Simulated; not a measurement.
# Ru3B2Ce, PBE: a self-consistent calculation at fixed positions

Program: an electronic-structure code (development build), plane waves with its own PAW datasets. The cell is strained, with displaced atoms. It was generated, and needn't be a real material.

## Input

Lengths are in Å, energies in eV and positions fractional. Keys for the starting density, mixing and convergence are left out.

```yaml
crystal:
  lattice:
    - [5.40186421, -0.11086939, -0.17824722]
    - [-2.79694777, 4.7543987, 0.19544896]
    - [-0.09646055, 0.06644057, 2.96020968]
  atoms:
    - { symbol: Ru, position: [0.52031257, 0.99840513, 0.50959191] }
    - { symbol: Ru, position: [0.51483088, 0.50893841, 0.5140895] }
    - { symbol: Ru, position: [0.99642511, 0.49235737, 0.51370665] }
    - { symbol: B, position: [0.3150762, 0.66589778, 0.01358071] }
    - { symbol: B, position: [0.67250357, 0.32065873, 0.99678945] }
    - { symbol: Ce, position: [0.9987096, 0.99829627, 0.99875871] }
kpoints:
  mp_grid: { grid: [4, 4, 6], shift: [0.5, 0.0, 0.0] }
magnetization:
  spin_polarized: false
scf:
  occupations: { method: fermi_dirac }
  lower_state_search: "off"
hamiltonian:
  pseudopotentials: { kind: paw }
  xc: pbe
basis:
  ecutwfc: 420
```

## Result

- Free energy: -24525.8595 eV per cell, -4087.6433 eV per atom (its zero depends on the PAW datasets)
- Energy extrapolated to zero smearing: -24525.7892 eV per cell
- Valence electrons: 66
- k-points at the start of the run: 48
- Spin: not polarised

Electrons near each atom are the smooth valence density's integral over a sphere (radii in Å: Ru 1.40, B 1.15, Ce 1.40). The spheres may overlap, only waves up to 11 Å⁻¹ are summed, and the values aren't ionic charges.

| Atom | Electrons |
|---|---|
| Ru 1 | 15.76 |
| Ru 2 | 15.59 |
| Ru 3 | 15.85 |
| B 4 | 3.33 |
| B 5 | 3.40 |
| Ce 6 | 9.60 |

Long-wave Fourier components of the smooth valence density, as its integral over the cell times exp(-iG·r), in electrons:

| h k l | d, Å | Re | Im |
|---|---|---|---|
| 1 -1 0 | 4.754 | -7.45 | 1.62 |
| 0 1 0 | 4.693 | -6.98 | 0.23 |
| 1 0 0 | 4.598 | -6.70 | 3.11 |
| 0 0 1 | 2.953 | -21.3 | 2.20 |
| 1 -2 0 | 2.752 | -2.72 | 0.34 |
| 2 -1 0 | 2.695 | -3.10 | -0.98 |
| 1 1 0 | 2.661 | -2.87 | -0.59 |
| 1 -1 -1 | 2.602 | 10.4 | -0.66 |
| 0 1 1 | 2.550 | 10.5 | -1.04 |
| 1 0 -1 | 2.524 | 10.5 | -1.52 |
| 0 1 -1 | 2.452 | 9.68 | 0.68 |
| 1 0 1 | 2.448 | 9.51 | -2.32 |
| 1 -1 1 | 2.425 | 9.36 | -1.36 |
| 2 -2 0 | 2.377 | 24.2 | -2.95 |

This state isn't known to be the ground state.
